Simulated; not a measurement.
# NaCrS2, a composed functional: a self-consistent calculation at fixed positions

Program: an electronic-structure code (development build), plane waves with its own PAW datasets. The cell matches entry 9012108 of the Crystallography Open Database, at 1.022 times its volume per atom.

## Input

Lengths are in Å, energies in eV and positions fractional. Keys for the starting density, mixing and convergence are left out.

```yaml
crystal:
  lattice:
    - [1.79081379, 1.0339292, 6.50133745]
    - [-1.79081379, 1.0339292, 6.50133745]
    - [0.0, -2.06785839, 6.50133745]
  atoms:
    - { symbol: Na, position: [0.5, 0.5, 0.5] }
    - { symbol: Cr, position: [0.0, 0.0, 0.0], spin: 3.0 }
    - { symbol: S, position: [0.2667, 0.2667, 0.2667] }
    - { symbol: S, position: [0.7333, 0.7333, 0.7333] }
kpoints:
  mp_grid: { grid: [2, 2, 2], shift: [0, 0, 0] }
magnetization:
  spin_polarized: true
scf:
  occupations: { method: fermi_dirac }
hamiltonian:
  pseudopotentials: { kind: paw }
  xc:
    exchange: pbe
    correlation: pbe
    exx: { coeff: 0.448, omega: 0.213 }
basis:
  ecutwfc: 420
```

## Result

The hybrid ran on the mesh above. Its free energy and density were then corrected to a 6×6×6 mesh, by adding the change that a PBE run showed between the two meshes.

- Free energy: -6674.2374 eV per cell, -1668.5594 eV per atom (its zero depends on the PAW datasets)
- Valence electrons: 35
- k-points at the start of the run: 4
- Spin: collinear
- Total spin moment of the cell: about 3.0 μB

Electrons near each atom are the smooth valence density's integral over a sphere (radii in Å: Na 1.40, Cr 1.40, S 1.32). The spheres may overlap, only waves up to 11 Å⁻¹ are summed, and the values aren't ionic charges. The spin moments are the program's own, from other spheres that don't overlap.

| Atom | Electrons | Spin moment, μB |
|---|---|---|
| Na 1 | 8.30 | -0.01 |
| Cr 2 | 13.22 | 3.01 |
| S 3 | 5.48 | -0.14 |
| S 4 | 5.48 | -0.14 |

Long-wave Fourier components of the smooth valence density, as its integral over the cell times exp(-iG·r), in electrons:

| h k l | d, Å | Re | Im |
|---|---|---|---|
| 1 1 1 | 6.501 | 7.53 | 0.00 |
| 2 2 2 | 3.251 | 11.7 | 0.00 |
| 0 1 0 | 3.063 | 2.12 | 0.00 |
| 1 0 0 | 3.063 | 2.12 | 0.00 |
| 0 0 1 | 3.063 | 2.12 | 0.00 |
| 0 1 1 | 2.956 | 10.7 | 0.00 |
| 1 0 1 | 2.956 | 10.7 | 0.00 |
| 1 1 0 | 2.956 | 10.7 | 0.00 |
| 1 2 1 | 2.617 | 18.4 | 0.00 |
| 2 1 1 | 2.617 | 18.4 | 0.00 |
| 1 1 2 | 2.617 | 18.4 | 0.00 |
| 1 2 2 | 2.428 | 0.24 | 0.00 |
| 2 1 2 | 2.428 | 0.24 | 0.00 |
| 2 2 1 | 2.428 | 0.24 | 0.00 |

This state isn't known to be the ground state.
